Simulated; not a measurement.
# As2Mn2Se6, PBE +U: a self-consistent calculation at fixed positions

Program: an electronic-structure code (development build), plane waves with its own PAW datasets. The cell is a known structure type with other elements put in, then strained and with its atoms displaced. It was generated, and needn't be a real material.

## Input

Lengths are in Å, energies in eV and positions fractional. Keys for the starting density, mixing and convergence are left out.

```yaml
crystal:
  lattice:
    - [6.381702, 0.01137, -0.164081]
    - [-3.360423, 1.74233, 6.879666]
    - [3.181004, -5.405824, -0.036152]
  atoms:
    - { symbol: As, position: [0.576536, 0.683647, 0.538202] }
    - { symbol: Mn, position: [0.825319, 0.488238, 0.860473], spin: 4.5 }
    - { symbol: Mn, position: [0.179674, 0.501251, 0.175003], spin: -4.5 }
    - { symbol: Se, position: [0.589822, 0.738758, 0.90819] }
    - { symbol: Se, position: [0.951834, 0.751655, 0.242393] }
    - { symbol: Se, position: [0.227126, 0.731554, 0.579897] }
    - { symbol: As, position: [0.425506, 0.32578, 0.459915] }
    - { symbol: Se, position: [0.440064, 0.236669, 0.073349] }
    - { symbol: Se, position: [0.054379, 0.268672, 0.753302] }
    - { symbol: Se, position: [0.768997, 0.258663, 0.4268] }
kpoints:
  mp_grid: { grid: [4, 3, 4], shift: [0.5, 0.0, 0.5] }
magnetization:
  spin_polarized: true
scf:
  occupations: { method: fermi_dirac }
hamiltonian:
  pseudopotentials: { kind: paw }
  xc: pbe
  hubbard:
    sites: [{ species: Mn, l: d, u_eff: 3.73 }]
    projectors: all-electron-ortho-atomic
basis:
  ecutwfc: 420
```

## Result

- Free energy: -50322.6457 eV per cell, -5032.2646 eV per atom (its zero depends on the PAW datasets)
- Energy extrapolated to zero smearing: -50322.6447 eV per cell
- Valence electrons: 156
- k-points at the start of the run: 24
- Spin: collinear
- Total spin moment of the cell: about 0.0 μB

Electrons near each atom are the smooth valence density's integral over a sphere (radii in Å: As 1.40, Mn 1.40, Se 1.40). The spheres may overlap, only waves up to 11 Å⁻¹ are summed, and the values aren't ionic charges. The spin moments are the program's own, from other spheres that don't overlap.

| Atom | Electrons | Spin moment, μB |
|---|---|---|
| As 1 | 14.64 | 0.00 |
| Mn 2 | 14.15 | 4.20 |
| Mn 3 | 13.99 | -4.31 |
| Se 4 | 15.15 | 0.00 |
| Se 5 | 15.21 | 0.00 |
| Se 6 | 15.13 | 0.01 |
| As 7 | 14.66 | 0.01 |
| Se 8 | 15.20 | 0.00 |
| Se 9 | 15.32 | 0.00 |
| Se 10 | 15.06 | 0.02 |

Long-wave Fourier components of the smooth valence density, as its integral over the cell times exp(-iG·r), in electrons:

| h k l | d, Å | Re | Im |
|---|---|---|---|
| 0 1 0 | 6.806 | -42.9 | -0.53 |
| 1 -1 1 | 5.346 | -14.3 | -4.97 |
| 0 0 1 | 5.252 | -10.2 | 0.21 |
| 1 0 0 | 5.242 | -5.95 | 1.86 |
| 1 -1 0 | 4.952 | -0.18 | -0.19 |
| 1 0 1 | 4.762 | -2.25 | 2.47 |
| 0 1 -1 | 4.748 | 2.45 | 0.46 |
| 1 -2 1 | 3.805 | -2.83 | -2.52 |
| 0 1 1 | 3.744 | -4.20 | -2.17 |
| 1 1 0 | 3.647 | -6.08 | 1.79 |
| 0 2 0 | 3.403 | -60.5 | 0.21 |
| 1 -2 0 | 3.364 | 14.0 | -8.28 |
| 0 2 -1 | 3.234 | 21.8 | 1.12 |
| 1 1 1 | 3.221 | 17.0 | -3.13 |

This state isn't known to be the ground state.
